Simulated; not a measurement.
# ZrN, r2SCAN: a self-consistent calculation at fixed positions

Program: an electronic-structure code (development build), plane waves with its own PAW datasets. The cell matches entry 1539259 of the Crystallography Open Database, at 0.988 times its volume per atom.

## Input

Lengths are in Å, energies in eV and positions fractional. Keys for the starting density, mixing and convergence are left out.

```yaml
crystal:
  lattice:
    - [0.0, 2.25944165, 2.25944165]
    - [2.25944165, 0.0, 2.25944165]
    - [2.25944165, 2.25944165, 0.0]
  atoms:
    - { symbol: Zr, position: [0.0, 0.0, 0.0] }
    - { symbol: "N", position: [0.5, 0.5, 0.5] }
kpoints:
  mp_grid: { grid: [7, 7, 7], shift: [0.0, 0.0, 0.0] }
magnetization:
  spin_polarized: false
scf:
  occupations: { method: fermi_dirac }
  lower_state_search: "off"
hamiltonian:
  pseudopotentials: { kind: paw }
  xc: r2scan
basis:
  ecutwfc: 500
```

## Result

- Free energy: -4583.6749 eV per cell, -2291.8375 eV per atom (its zero depends on the PAW datasets)
- Energy extrapolated to zero smearing: -4583.6628 eV per cell
- Valence electrons: 17
- k-points at the start of the run: 20
- Spin: not polarised

Electrons near each atom are the smooth valence density's integral over a sphere (radii in Å: Zr 1.40, N 1.02). The spheres may overlap, only waves up to 11 Å⁻¹ are summed, and the values aren't ionic charges.

| Atom | Electrons |
|---|---|
| Zr 1 | 10.44 |
| N 2 | 5.08 |

Long-wave Fourier components of the smooth valence density, as its integral over the cell times exp(-iG·r), in electrons:

| h k l | d, Å | Re | Im |
|---|---|---|---|
| 0 0 1 | 2.609 | 1.91 | 0.00 |
| 0 1 0 | 2.609 | 1.91 | 0.00 |
| 1 0 0 | 2.609 | 1.91 | 0.00 |
| 1 1 1 | 2.609 | 1.91 | 0.00 |
| 0 1 1 | 2.259 | 6.55 | 0.00 |
| 1 0 1 | 2.259 | 6.55 | 0.00 |
| 1 1 0 | 2.259 | 6.55 | 0.00 |
| 0 1 -1 | 1.598 | 2.99 | 0.00 |
| 1 0 -1 | 1.598 | 2.99 | 0.00 |
| 1 1 2 | 1.598 | 2.99 | 0.00 |
| 1 -1 0 | 1.598 | 2.99 | 0.00 |
| 1 2 1 | 1.598 | 2.99 | 0.00 |
| 2 1 1 | 1.598 | 2.99 | 0.00 |
| 0 1 2 | 1.363 | 0.20 | 0.00 |

This state isn't known to be the ground state.
